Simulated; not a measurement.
# IrC6N6K2, PBE: a self-consistent calculation at fixed positions

Program: an electronic-structure code (development build), plane waves with its own PAW datasets. The cell is a known structure type with other elements put in, at an estimated volume. It was generated, and needn't be a real material.

## Input

Lengths are in Å, energies in eV and positions fractional. Keys for the starting density, mixing and convergence are left out.

```yaml
crystal:
  lattice:
    - [3.643655, 6.310994, 0.0]
    - [-3.643655, 6.310994, 0.0]
    - [0.0, 0.0, 6.566249]
  atoms:
    - { symbol: Ir, position: [0.0, 0.0, 0.0] }
    - { symbol: C, position: [0.2222, 0.0, 0.1748] }
    - { symbol: C, position: [0.7778, 0.2222, 0.1748] }
    - { symbol: C, position: [0.0, 0.7778, 0.1748] }
    - { symbol: C, position: [0.7778, 0.0, 0.8252] }
    - { symbol: C, position: [0.0, 0.2222, 0.8252] }
    - { symbol: C, position: [0.2222, 0.7778, 0.8252] }
    - { symbol: "N", position: [0.346, 0.0, 0.2753] }
    - { symbol: "N", position: [0.654, 0.346, 0.2753] }
    - { symbol: "N", position: [0.0, 0.654, 0.2753] }
    - { symbol: "N", position: [0.654, 0.0, 0.7247] }
    - { symbol: "N", position: [0.0, 0.346, 0.7247] }
    - { symbol: "N", position: [0.346, 0.654, 0.7247] }
    - { symbol: K, position: [0.33333, 0.33334, 0.5] }
    - { symbol: K, position: [0.66667, 0.66666, 0.5] }
kpoints:
  mp_grid: { grid: [3, 3, 3], shift: [0.0, 0.0, 0.5] }
magnetization:
  spin_polarized: false
scf:
  occupations: { method: fermi_dirac }
  lower_state_search: "off"
hamiltonian:
  pseudopotentials: { kind: paw }
  xc: pbe
basis:
  ecutwfc: 420
```

## Result

- Free energy: -18818.4767 eV per cell, -1254.5651 eV per atom (its zero depends on the PAW datasets)
- Energy extrapolated to zero smearing: -18818.3481 eV per cell
- Valence electrons: 89
- k-points at the start of the run: 7
- Spin: not polarised

Electrons near each atom are the smooth valence density's integral over a sphere (radii in Å: Ir 1.40, C 1.06, N 1.02, K 1.40). The spheres may overlap, only waves up to 11 Å⁻¹ are summed, and the values aren't ionic charges.

| Atom | Electrons |
|---|---|
| Ir 1 | 16.91 |
| C 2 | 4.90 |
| C 3 | 4.90 |
| C 4 | 4.90 |
| C 5 | 4.90 |
| C 6 | 4.90 |
| C 7 | 4.90 |
| N 8 | 5.40 |
| N 9 | 5.40 |
| N 10 | 5.40 |
| N 11 | 5.40 |
| N 12 | 5.40 |
| N 13 | 5.40 |
| K 14 | 7.84 |
| K 15 | 7.84 |

Long-wave Fourier components of the smooth valence density, as its integral over the cell times exp(-iG·r), in electrons:

| h k l | d, Å | Re | Im |
|---|---|---|---|
| 0 0 1 | 6.566 | 4.67 | 0.00 |
| 0 1 0 | 6.311 | 15.2 | 0.00 |
| 1 0 0 | 6.311 | 15.2 | 0.00 |
| 1 1 0 | 6.311 | 15.2 | 0.00 |
| 0 1 1 | 4.550 | 23.8 | 0.00 |
| 0 1 -1 | 4.550 | 23.8 | 0.00 |
| 1 0 1 | 4.550 | 23.8 | 0.00 |
| 1 0 -1 | 4.550 | 23.8 | 0.00 |
| 1 1 1 | 4.550 | 23.8 | 0.00 |
| 1 1 -1 | 4.550 | 23.8 | 0.00 |
| 1 2 0 | 3.644 | 8.58 | 0.00 |
| 1 -1 0 | 3.644 | 8.58 | 0.00 |
| 2 1 0 | 3.644 | 8.58 | 0.00 |
| 0 0 2 | 3.283 | -7.61 | 0.00 |

This state isn't known to be the ground state.
